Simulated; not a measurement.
# Yb4Sn4Ir2, r2SCAN: a self-consistent calculation at fixed positions

Program: an electronic-structure code (development build), plane waves with its own PAW datasets. The cell is a known structure type with other elements put in, at an estimated volume. It was generated, and needn't be a real material.

## Input

Lengths are in Å, energies in eV and positions fractional. Keys for the starting density, mixing and convergence are left out.

```yaml
crystal:
  lattice:
    - [0.0, 4.478192, 0.0]
    - [5.439393, -2.239096, 0.0]
    - [-0.641309, 2.239096, -9.564859]
  atoms:
    - { symbol: Yb, position: [0.189, 0.26226, 0.88426] }
    - { symbol: Yb, position: [0.811, 0.73774, 0.11574] }
    - { symbol: Sn, position: [0.35428, 0.26256, 0.554] }
    - { symbol: Sn, position: [0.64572, 0.73744, 0.446] }
    - { symbol: Sn, position: [0.4773, 0.8403, 0.8857] }
    - { symbol: Sn, position: [0.5227, 0.1597, 0.1143] }
    - { symbol: Ir, position: [0.27258, 0.88199, 0.33683] }
    - { symbol: Ir, position: [0.72742, 0.11801, 0.66317] }
    - { symbol: Yb, position: [0.00833, 0.68697, 0.67031] }
    - { symbol: Yb, position: [0.99167, 0.31303, 0.32969] }
kpoints:
  mp_grid: { grid: [5, 4, 2], shift: [0.0, 0.5, 0.5] }
magnetization:
  spin_polarized: false
scf:
  occupations: { method: methfessel_paxton, width: 0.1132 }
  lower_state_search: standard
hamiltonian:
  pseudopotentials: { kind: paw }
  xc: r2scan
basis:
  ecutwfc: 500
```

## Result

- Free energy: -103282.5604 eV per cell, -10328.2560 eV per atom (its zero depends on the PAW datasets)
- Energy extrapolated to zero smearing: -103282.5955 eV per cell
- Valence electrons: 186
- k-points at the start of the run: 20
- Spin: not polarised

Electrons near each atom are the smooth valence density's integral over a sphere (radii in Å: Yb 1.40, Sn 1.40, Ir 1.40). The spheres may overlap, only waves up to 11 Å⁻¹ are summed, and the values aren't ionic charges.

| Atom | Electrons |
|---|---|
| Yb 1 | 22.03 |
| Yb 2 | 22.03 |
| Sn 3 | 12.52 |
| Sn 4 | 12.52 |
| Sn 5 | 12.54 |
| Sn 6 | 12.54 |
| Ir 7 | 16.07 |
| Ir 8 | 16.07 |
| Yb 9 | 22.05 |
| Yb 10 | 22.05 |

Long-wave Fourier components of the smooth valence density, as its integral over the cell times exp(-iG·r), in electrons:

| h k l | d, Å | Re | Im |
|---|---|---|---|
| 0 0 1 | 9.565 | -9.47 | 0.00 |
| 0 1 0 | 5.427 | 12.6 | 0.00 |
| 0 1 -1 | 4.862 | 0.20 | 0.00 |
| 0 0 2 | 4.782 | -9.70 | 0.00 |
| 0 1 1 | 4.590 | 10.1 | 0.00 |
| 1 0 0 | 4.068 | 16.2 | 0.00 |
| 1 -1 1 | 4.068 | 16.2 | 0.00 |
| 1 0 1 | 4.025 | 1.72 | 0.00 |
| 1 -1 0 | 4.025 | 1.72 | 0.00 |
| 0 1 -2 | 3.713 | -23.0 | 0.00 |
| 1 0 -1 | 3.513 | -19.5 | 0.00 |
| 1 -1 2 | 3.513 | -19.5 | 0.00 |
| 0 1 2 | 3.475 | 21.6 | 0.00 |
| 1 0 2 | 3.432 | 17.3 | 0.00 |

This state isn't known to be the ground state.
